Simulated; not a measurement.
# InKRb2F6, PBE: a self-consistent calculation at fixed positions

Program: an electronic-structure code (development build), plane waves with its own PAW datasets. The cell is disordered. It was generated, and needn't be a real material.

## Input

Lengths are in Å, energies in eV and positions fractional. Keys for the starting density, mixing and convergence are left out.

```yaml
crystal:
  lattice:
    - [5.038534, 0.471062, 0.476202]
    - [-0.698994, 7.285048, 0.816439]
    - [-0.944449, 0.169271, 5.444238]
  atoms:
    - { symbol: In, position: [0.741966, 0.768767, 0.928686] }
    - { symbol: K, position: [0.042588, 0.509687, 0.350756] }
    - { symbol: Rb, position: [0.470956, 0.370944, 0.892898] }
    - { symbol: Rb, position: [0.750242, 0.051777, 0.434316] }
    - { symbol: F, position: [0.97679, 0.217614, 0.954249] }
    - { symbol: F, position: [0.182643, 0.821225, 0.746534] }
    - { symbol: F, position: [0.422889, 0.928121, 0.071267] }
    - { symbol: F, position: [0.254287, 0.178054, 0.533378] }
    - { symbol: F, position: [0.245261, 0.915952, 0.37664] }
    - { symbol: F, position: [0.056677, 0.986603, 0.957959] }
kpoints:
  mp_grid: { grid: [4, 3, 4], shift: [0.0, 0.0, 0.5] }
magnetization:
  spin_polarized: false
scf:
  occupations: { method: fermi_dirac }
  lower_state_search: "off"
hamiltonian:
  pseudopotentials: { kind: paw }
  xc: pbe
basis:
  ecutwfc: 420
```

## Result

- Free energy: -18515.9198 eV per cell, -1851.5920 eV per atom (its zero depends on the PAW datasets)
- Energy extrapolated to zero smearing: -18515.8362 eV per cell
- Valence electrons: 82
- k-points at the start of the run: 24
- Spin: not polarised

Electrons near each atom are the smooth valence density's integral over a sphere (radii in Å: In 1.40, K 1.40, Rb 1.40, F 0.96). The spheres may overlap, only waves up to 11 Å⁻¹ are summed, and the values aren't ionic charges.

| Atom | Electrons |
|---|---|
| In 1 | 11.35 |
| K 2 | 7.83 |
| Rb 3 | 7.47 |
| Rb 4 | 7.49 |
| F 5 | 6.60 |
| F 6 | 6.55 |
| F 7 | 6.62 |
| F 8 | 6.64 |
| F 9 | 6.53 |
| F 10 | 6.55 |

Long-wave Fourier components of the smooth valence density, as its integral over the cell times exp(-iG·r), in electrons:

| h k l | d, Å | Re | Im |
|---|---|---|---|
| 0 1 0 | 7.273 | 21.8 | 4.19 |
| 0 0 1 | 5.445 | 11.6 | 4.47 |
| 1 0 0 | 5.068 | 9.26 | -9.71 |
| 0 1 1 | 4.729 | 0.35 | 7.11 |
| 1 1 0 | 4.197 | -2.46 | -7.72 |
| 1 -1 0 | 4.120 | 4.18 | -4.80 |
| 0 1 -1 | 4.064 | 3.27 | 7.17 |
| 1 0 -1 | 3.860 | -1.02 | 10.8 |
| 0 2 0 | 3.636 | 0.36 | 11.5 |
| 1 0 1 | 3.576 | -2.22 | 10.0 |
| 1 -1 -1 | 3.553 | 8.03 | -11.3 |
| 1 1 1 | 3.369 | 1.02 | 0.97 |
| 1 1 -1 | 3.281 | 5.59 | -14.3 |
| 0 2 1 | 3.270 | -11.6 | -5.45 |

This state isn't known to be the ground state.
